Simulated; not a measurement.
# Cu2Ir4S8, RPBE: a self-consistent calculation at fixed positions

Program: an electronic-structure code (development build), plane waves with its own PAW datasets. The cell is a known structure type with other elements put in, then strained and with its atoms displaced. It was generated, and needn't be a real material.

## Input

Lengths are in Å, energies in eV and positions fractional. Keys for the starting density, mixing and convergence are left out.

```yaml
crystal:
  lattice:
    - [-0.012265, 5.026582, 4.98504]
    - [5.133346, -0.03712, 5.009896]
    - [5.128727, 5.046819, -0.032501]
  atoms:
    - { symbol: Cu, position: [0.980027, 0.005149, 0.004505] }
    - { symbol: Cu, position: [0.230475, 0.270263, 0.243267] }
    - { symbol: Ir, position: [0.643837, 0.622172, 0.613065] }
    - { symbol: Ir, position: [0.11504, 0.633905, 0.62523] }
    - { symbol: Ir, position: [0.625953, 0.613803, 0.138635] }
    - { symbol: Ir, position: [0.621258, 0.138874, 0.618803] }
    - { symbol: S, position: [0.374985, 0.380683, 0.387078] }
    - { symbol: S, position: [0.392277, 0.875575, 0.862745] }
    - { symbol: S, position: [0.366872, 0.395818, 0.859226] }
    - { symbol: S, position: [0.862006, 0.397278, 0.858084] }
    - { symbol: S, position: [0.825245, 0.388671, 0.390774] }
    - { symbol: S, position: [0.855749, 0.864615, 0.860763] }
    - { symbol: S, position: [0.39789, 0.869196, 0.378747] }
    - { symbol: S, position: [0.861576, 0.869004, 0.403885] }
kpoints:
  mp_grid: { grid: [3, 3, 3], shift: [0.5, 0.5, 0.0] }
magnetization:
  spin_polarized: false
scf:
  occupations: { method: gaussian, width: 0.0267 }
  lower_state_search: "off"
hamiltonian:
  pseudopotentials: { kind: paw }
  xc: rpbe
total_charge: 1
basis:
  ecutwfc: 420
```

## Result

- Free energy: -68313.9779 eV per cell, -4879.5698 eV per atom (its zero depends on the PAW datasets)
- Energy extrapolated to zero smearing: -68313.9738 eV per cell
- Valence electrons: 153
- k-points at the start of the run: 14
- Spin: not polarised

Electrons near each atom are the smooth valence density's integral over a sphere (radii in Å: Cu 1.40, Ir 1.40, S 1.32). The spheres may overlap, only waves up to 11 Å⁻¹ are summed, and the values aren't ionic charges.

| Atom | Electrons |
|---|---|
| Cu 1 | 18.49 |
| Cu 2 | 18.58 |
| Ir 3 | 16.03 |
| Ir 4 | 15.90 |
| Ir 5 | 15.92 |
| Ir 6 | 16.00 |
| S 7 | 5.38 |
| S 8 | 5.27 |
| S 9 | 5.33 |
| S 10 | 5.39 |
| S 11 | 5.64 |
| S 12 | 5.41 |
| S 13 | 5.28 |
| S 14 | 5.45 |

Long-wave Fourier components of the smooth valence density, as its integral over the cell times exp(-iG·r), in electrons:

| h k l | d, Å | Re | Im |
|---|---|---|---|
| 0 1 0 | 5.878 | -8.26 | 3.32 |
| 0 0 1 | 5.871 | -6.88 | 3.16 |
| 1 0 0 | 5.839 | -2.21 | 9.49 |
| 1 1 1 | 5.820 | -5.26 | -3.46 |
| 0 1 1 | 5.137 | 0.83 | 0.37 |
| 1 0 1 | 5.055 | 1.18 | -1.26 |
| 1 1 0 | 5.013 | -0.87 | 1.77 |
| 1 -1 0 | 3.609 | 30.9 | 1.18 |
| 1 1 2 | 3.597 | 31.5 | 2.75 |
| 1 0 -1 | 3.591 | 31.1 | -1.99 |
| 1 2 1 | 3.585 | 31.3 | 0.02 |
| 0 1 -1 | 3.580 | 31.3 | -3.87 |
| 2 1 1 | 3.539 | 31.1 | 3.96 |
| 0 2 1 | 3.091 | 32.6 | 25.1 |

This state isn't known to be the ground state.
